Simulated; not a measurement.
# SiTiPt, PBE: a self-consistent calculation at fixed positions

Program: an electronic-structure code (development build), plane waves with its own PAW datasets. The cell is a crystal's, with a point defect. It was generated, and needn't be a real material.

## Input

Lengths are in Å, energies in eV and positions fractional. Keys for the starting density, mixing and convergence are left out.

```yaml
crystal:
  lattice:
    - [-0.007228, 2.852773, 2.849888]
    - [2.870267, -0.021098, 2.863758]
    - [2.853338, 2.849714, -0.004169]
  atoms:
    - { symbol: Si, position: [0.504656, 0.507501, 0.498966] }
    - { symbol: Ti, position: [0.001747, 0.002318, 0.00819] }
    - { symbol: Pt, position: [0.239289, 0.246862, 0.24202] }
kpoints:
  mp_grid: { grid: [5, 5, 6], shift: [0.5, 0.0, 0.0] }
magnetization:
  spin_polarized: false
scf:
  occupations: { method: fermi_dirac }
  lower_state_search: "off"
hamiltonian:
  pseudopotentials: { kind: paw }
  xc: pbe
basis:
  ecutwfc: 420
```

## Result

- Free energy: -15660.9854 eV per cell, -5220.3285 eV per atom (its zero depends on the PAW datasets)
- Energy extrapolated to zero smearing: -15660.9850 eV per cell
- Valence electrons: 34
- k-points at the start of the run: 76
- Spin: not polarised

Electrons near each atom are the smooth valence density's integral over a sphere (radii in Å: Si 1.40, Ti 1.40, Pt 1.40). The spheres may overlap, only waves up to 11 Å⁻¹ are summed, and the values aren't ionic charges.

| Atom | Electrons |
|---|---|
| Si 1 | 3.78 |
| Ti 2 | 11.36 |
| Pt 3 | 17.62 |

Long-wave Fourier components of the smooth valence density, as the integral over the cell of the density times exp(-iG·r), in electrons:

| h k l | d, Å | Re | Im |
|---|---|---|---|
| 0 1 0 | 3.325 | 6.72 | -11.9 |
| 1 0 0 | 3.303 | 7.27 | -11.8 |
| 0 0 1 | 3.299 | 7.05 | -12.2 |
| 1 1 1 | 3.292 | 4.80 | 11.1 |
| 0 1 1 | 2.865 | -2.39 | -1.23 |
| 1 0 1 | 2.862 | -2.34 | -1.68 |
| 1 1 0 | 2.859 | -2.37 | -1.16 |
| 1 -1 0 | 2.033 | 11.4 | 0.33 |
| 0 1 -1 | 2.029 | 11.4 | -0.02 |
| 1 2 1 | 2.027 | 11.3 | 0.56 |
| 1 0 -1 | 2.020 | 11.3 | 0.31 |
| 1 1 2 | 2.016 | 11.1 | 0.57 |
| 2 1 1 | 2.016 | 11.1 | 0.87 |
| 0 2 1 | 1.734 | 3.62 | 4.31 |

This state isn't known to be the ground state.
